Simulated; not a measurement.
# Hg8I4O4, a composed functional: a self-consistent calculation at fixed positions

Program: an electronic-structure code (development build), plane waves with its own PAW datasets. The cell is a known structure type with other elements put in, at an estimated volume, with no exact symmetry. It was generated, and needn't be a real material.

## Input

Lengths are in Å, energies in eV and positions fractional. Keys for the starting density, mixing and convergence are left out.

```yaml
crystal:
  lattice:
    - [0.10174375, 6.83218673, -0.10212617]
    - [8.53053147, -3.28781645, -0.17266696]
    - [1.48169839, 0.11567933, -6.49267234]
  atoms:
    - { symbol: Hg, position: [0.75387, 0.852833, 0.793294] }
    - { symbol: Hg, position: [0.92798, 0.137262, 0.728197] }
    - { symbol: Hg, position: [0.243951, 0.148148, 0.226064] }
    - { symbol: Hg, position: [0.101751, 0.870849, 0.249338] }
    - { symbol: Hg, position: [0.339888, 0.49295, 0.773659] }
    - { symbol: Hg, position: [0.868646, 0.506649, 0.698461] }
    - { symbol: Hg, position: [0.66534, 0.498864, 0.212746] }
    - { symbol: Hg, position: [0.148495, 0.477704, 0.301345] }
    - { symbol: I, position: [0.461218, 0.240291, 0.67956] }
    - { symbol: I, position: [0.228424, 0.753166, 0.810347] }
    - { symbol: I, position: [0.517577, 0.740006, 0.327599] }
    - { symbol: I, position: [0.788404, 0.243606, 0.178167] }
    - { symbol: O, position: [0.644338, 0.593463, 0.860301] }
    - { symbol: O, position: [0.045668, 0.407255, 0.627945] }
    - { symbol: O, position: [0.334446, 0.399659, 0.151034] }
    - { symbol: O, position: [0.943034, 0.591971, 0.347406] }
kpoints:
  mp_grid: { grid: [3, 2, 3], shift: [0.0, 0.5, 0.5] }
magnetization:
  spin_polarized: false
scf:
  occupations: { method: fermi_dirac }
  lower_state_search: "off"
hamiltonian:
  pseudopotentials: { kind: paw }
  xc: { exchange: { rpw86: 0.77, rpbe: 0.23 }, correlation: lyp }
basis:
  ecutwfc: 420
```

## Result

- Free energy: -143403.8860 eV per cell, -8962.7429 eV per atom (its zero depends on the PAW datasets)
- Energy extrapolated to zero smearing: -143403.8854 eV per cell
- Valence electrons: 252
- k-points at the start of the run: 9
- Spin: not polarised

Electrons near each atom are the smooth valence density's integral over a sphere (radii in Å: Hg 1.40, I 1.40, O 0.95). The spheres may overlap, only waves up to 11 Å⁻¹ are summed, and the values aren't ionic charges.

| Atom | Electrons |
|---|---|
| Hg 1 | 18.67 |
| Hg 2 | 18.65 |
| Hg 3 | 18.75 |
| Hg 4 | 18.65 |
| Hg 5 | 18.65 |
| Hg 6 | 18.94 |
| Hg 7 | 18.66 |
| Hg 8 | 18.92 |
| I 9 | 15.14 |
| I 10 | 15.16 |
| I 11 | 15.16 |
| I 12 | 15.16 |
| O 13 | 5.61 |
| O 14 | 5.80 |
| O 15 | 5.69 |
| O 16 | 5.67 |

Long-wave Fourier components of the smooth valence density, as the integral over the cell of the density times exp(-iG·r), in electrons:

| h k l | d, Å | Re | Im |
|---|---|---|---|
| 0 1 0 | 8.315 | -45.2 | -3.67 |
| 0 0 1 | 6.450 | -1.04 | -0.46 |
| 1 0 0 | 6.366 | 16.0 | -5.99 |
| 1 -1 0 | 6.268 | 14.4 | 3.16 |
| 0 1 1 | 5.844 | 3.15 | 3.33 |
| 1 0 1 | 4.833 | -28.5 | 3.88 |
| 1 -1 -1 | 4.653 | 37.2 | -2.54 |
| 0 1 -1 | 4.578 | 11.7 | 2.01 |
| 1 -1 1 | 4.352 | -13.7 | -2.90 |
| 1 1 0 | 4.351 | 10.0 | -5.47 |
| 1 0 -1 | 4.279 | 12.6 | 3.78 |
| 1 -2 0 | 4.258 | 18.4 | -1.13 |
| 0 2 0 | 4.157 | 6.35 | 1.24 |
| 1 1 1 | 4.025 | -9.64 | -1.03 |

This state isn't known to be the ground state.
